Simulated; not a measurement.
# F23ClCd4Sn4, r2SCAN: a self-consistent calculation at fixed positions

Program: an electronic-structure code (development build), plane waves with its own PAW datasets. The cell is a crystal's, with a point defect. It was generated, and needn't be a real material.

## Input

Lengths are in Å, energies in eV and positions fractional. Keys for the starting density, mixing and convergence are left out.

```yaml
crystal:
  lattice:
    - [8.502252, 4.811294, -0.232676]
    - [-5.502982, 5.887632, 4.847738]
    - [-0.151894, -3.185758, 4.989669]
  atoms:
    - { symbol: F, position: [0.208805, 0.005433, 0.236702] }
    - { symbol: F, position: [0.225614, 0.507934, 0.737364] }
    - { symbol: F, position: [0.720467, 0.250639, 0.986091] }
    - { symbol: F, position: [0.71645, 0.755771, 0.484776] }
    - { symbol: F, position: [0.007064, 0.214341, 0.036175] }
    - { symbol: F, position: [0.012338, 0.717421, 0.5336] }
    - { symbol: F, position: [0.507417, 0.458811, 0.78393] }
    - { symbol: F, position: [0.510067, 0.966714, 0.2794] }
    - { symbol: F, position: [0.404823, 0.210854, 0.034013] }
    - { symbol: F, position: [0.401719, 0.702934, 0.525236] }
    - { symbol: F, position: [0.904755, 0.465275, 0.779291] }
    - { symbol: F, position: [0.908804, 0.967948, 0.296712] }
    - { symbol: F, position: [0.28283, 0.236606, 0.511198] }
    - { symbol: F, position: [0.297966, 0.748022, 0.034295] }
    - { symbol: F, position: [0.784857, 0.487354, 0.265763] }
    - { symbol: F, position: [0.792342, 0.985632, 0.758411] }
    - { symbol: Cl, position: [0.475908, 0.025328, 0.736936] }
    - { symbol: F, position: [0.489896, 0.5281, 0.208795] }
    - { symbol: F, position: [0.986953, 0.279313, 0.451996] }
    - { symbol: F, position: [0.996729, 0.789566, 0.969052] }
    - { symbol: F, position: [0.094799, 0.040219, 0.702997] }
    - { symbol: F, position: [0.091651, 0.538025, 0.212315] }
    - { symbol: F, position: [0.59342, 0.281337, 0.462321] }
    - { symbol: F, position: [0.597927, 0.784841, 0.961433] }
    - { symbol: Cd, position: [0.249633, 0.382112, 0.111743] }
    - { symbol: Cd, position: [0.250989, 0.886939, 0.611344] }
    - { symbol: Cd, position: [0.746126, 0.123605, 0.36028] }
    - { symbol: Cd, position: [0.75542, 0.612029, 0.866397] }
    - { symbol: Sn, position: [0.991193, 0.99306, 0.000613] }
    - { symbol: Sn, position: [0.000376, 0.498422, 0.504105] }
    - { symbol: Sn, position: [0.500386, 0.255467, 0.74417] }
    - { symbol: Sn, position: [0.493084, 0.750475, 0.257441] }
kpoints:
  mp_grid: { grid: [2, 2, 3], shift: [0.5, 0.0, 0.0] }
magnetization:
  spin_polarized: false
scf:
  occupations: { method: fermi_dirac }
  lower_state_search: "off"
hamiltonian:
  pseudopotentials: { kind: paw }
  xc: r2scan
basis:
  ecutwfc: 500
```

## Result

- Free energy: -76941.5721 eV per cell, -2404.4241 eV per atom (its zero depends on the PAW datasets)
- Energy extrapolated to zero smearing: -76941.5721 eV per cell
- Valence electrons: 304
- k-points at the start of the run: 6
- Spin: not polarised

Electrons near each atom are the smooth valence density's integral over a sphere (radii in Å: F 0.96, Cl 1.28, Cd 1.40, Sn 1.40). The spheres may overlap, only waves up to 11 Å⁻¹ are summed, and the values aren't ionic charges.

| Atom | Electrons |
|---|---|
| F 1 | 6.68 |
| F 2 | 6.65 |
| F 3 | 6.67 |
| F 4 | 6.65 |
| F 5 | 6.68 |
| F 6 | 6.68 |
| F 7 | 6.72 |
| F 8 | 6.71 |
| F 9 | 6.67 |
| F 10 | 6.70 |
| F 11 | 6.68 |
| F 12 | 6.67 |
| F 13 | 6.67 |
| F 14 | 6.72 |
| F 15 | 6.66 |
| F 16 | 6.70 |
| Cl 17 | 6.51 |
| F 18 | 6.67 |
| F 19 | 6.67 |
| F 20 | 6.72 |
| F 21 | 6.65 |
| F 22 | 6.66 |
| F 23 | 6.68 |
| F 24 | 6.65 |
| Cd 25 | 18.21 |
| Cd 26 | 18.45 |
| Cd 27 | 18.22 |
| Cd 28 | 18.19 |
| Sn 29 | 12.25 |
| Sn 30 | 12.09 |
| Sn 31 | 12.49 |
| Sn 32 | 12.30 |

Long-wave Fourier components of the smooth valence density, as its integral over the cell times exp(-iG·r), in electrons:

| h k l | d, Å | Re | Im |
|---|---|---|---|
| 0 1 0 | 9.177 | -0.05 | -1.44 |
| 1 0 0 | 9.132 | 0.77 | -0.74 |
| 1 -1 0 | 7.187 | 0.20 | -1.59 |
| 1 1 0 | 5.937 | 3.23 | -0.69 |
| 0 0 1 | 5.628 | -0.44 | -3.02 |
| 1 0 -1 | 5.572 | -0.42 | 0.10 |
| 1 -1 -1 | 5.156 | -5.65 | -2.93 |
| 0 1 1 | 4.910 | -21.3 | -6.03 |
| 0 1 -1 | 4.693 | -2.90 | 2.15 |
| 0 2 0 | 4.588 | 5.99 | 1.80 |
| 2 0 0 | 4.566 | -1.41 | 5.31 |
| 1 -2 0 | 4.451 | -0.39 | -0.29 |
| 1 1 -1 | 4.448 | -0.01 | 7.17 |
| 2 -1 0 | 4.436 | 1.26 | -2.28 |

This state isn't known to be the ground state.
